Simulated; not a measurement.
# Se6Zr2, revPBE with spin-orbit coupling: a self-consistent calculation at fixed positions

Program: an electronic-structure code (development build), plane waves with its own PAW datasets. The cell is strained, with displaced atoms. It was generated, and needn't be a real material.

## Input

Lengths are in Å, energies in eV and positions fractional. Keys for the starting density, mixing and convergence are left out.

```yaml
crystal:
  lattice:
    - [5.493051, 0.042275, -0.032025]
    - [0.029289, 3.794503, -0.02171]
    - [-1.303506, -0.063831, 9.525111]
  atoms:
    - { symbol: Se, position: [0.743171, 0.279649, 0.559925] }
    - { symbol: Se, position: [0.245266, 0.740646, 0.44855] }
    - { symbol: Zr, position: [0.264926, 0.258181, 0.658176] }
    - { symbol: Zr, position: [0.719191, 0.756807, 0.328424] }
    - { symbol: Se, position: [0.459176, 0.248216, 0.17404] }
    - { symbol: Se, position: [0.513857, 0.717046, 0.819915] }
    - { symbol: Se, position: [0.880641, 0.259615, 0.15575] }
    - { symbol: Se, position: [0.096235, 0.756895, 0.829417] }
kpoints:
  mp_grid: { grid: [4, 5, 2], shift: [0.0, 0.0, 0.0] }
magnetization:
  noncollinear: true
  spin_orbit: true
scf:
  occupations: { method: fermi_dirac, width: 0.0114 }
hamiltonian:
  pseudopotentials: { kind: paw_fr }
  xc: revpbe
basis:
  ecutwfc: 420
```

## Result

- Free energy: -41228.3724 eV per cell, -5153.5465 eV per atom (its zero depends on the PAW datasets)
- Energy extrapolated to zero smearing: -41228.3723 eV per cell
- Valence electrons: 120
- k-points at the start of the run: 22
- Spin: spinor wavefunctions, with every site's spin moment under 0.01 μB

Electrons near each atom are the smooth valence density's integral over a sphere (radii in Å: Se 1.40, Zr 1.40). The spheres may overlap, only waves up to 11 Å⁻¹ are summed, and the values aren't ionic charges.

| Atom | Electrons |
|---|---|
| Se 1 | 15.04 |
| Se 2 | 15.09 |
| Zr 3 | 10.00 |
| Zr 4 | 9.92 |
| Se 5 | 15.11 |
| Se 6 | 15.14 |
| Se 7 | 15.06 |
| Se 8 | 15.09 |

Long-wave Fourier components of the smooth valence density, as its integral over the cell times exp(-iG·r), in electrons:

| h k l | d, Å | Re | Im |
|---|---|---|---|
| 0 0 1 | 9.517 | -10.6 | 1.32 |
| 1 0 0 | 5.438 | -8.55 | -0.89 |
| 1 0 -1 | 5.038 | -15.7 | -0.11 |
| 0 0 2 | 4.758 | -16.3 | -3.57 |
| 1 0 1 | 4.458 | 15.6 | 2.68 |
| 1 0 -2 | 3.861 | -6.69 | -0.59 |
| 0 1 0 | 3.794 | -5.71 | -0.05 |
| 0 1 -1 | 3.538 | 23.0 | 1.12 |
| 0 1 1 | 3.511 | -19.7 | -3.76 |
| 1 0 2 | 3.354 | 19.7 | 0.43 |
| 0 0 3 | 3.172 | -42.8 | -1.86 |
| 1 1 0 | 3.132 | 22.4 | -0.64 |
| 1 -1 0 | 3.092 | -18.1 | -2.92 |
| 1 1 -1 | 3.058 | -12.2 | -4.39 |

This state isn't known to be the ground state.
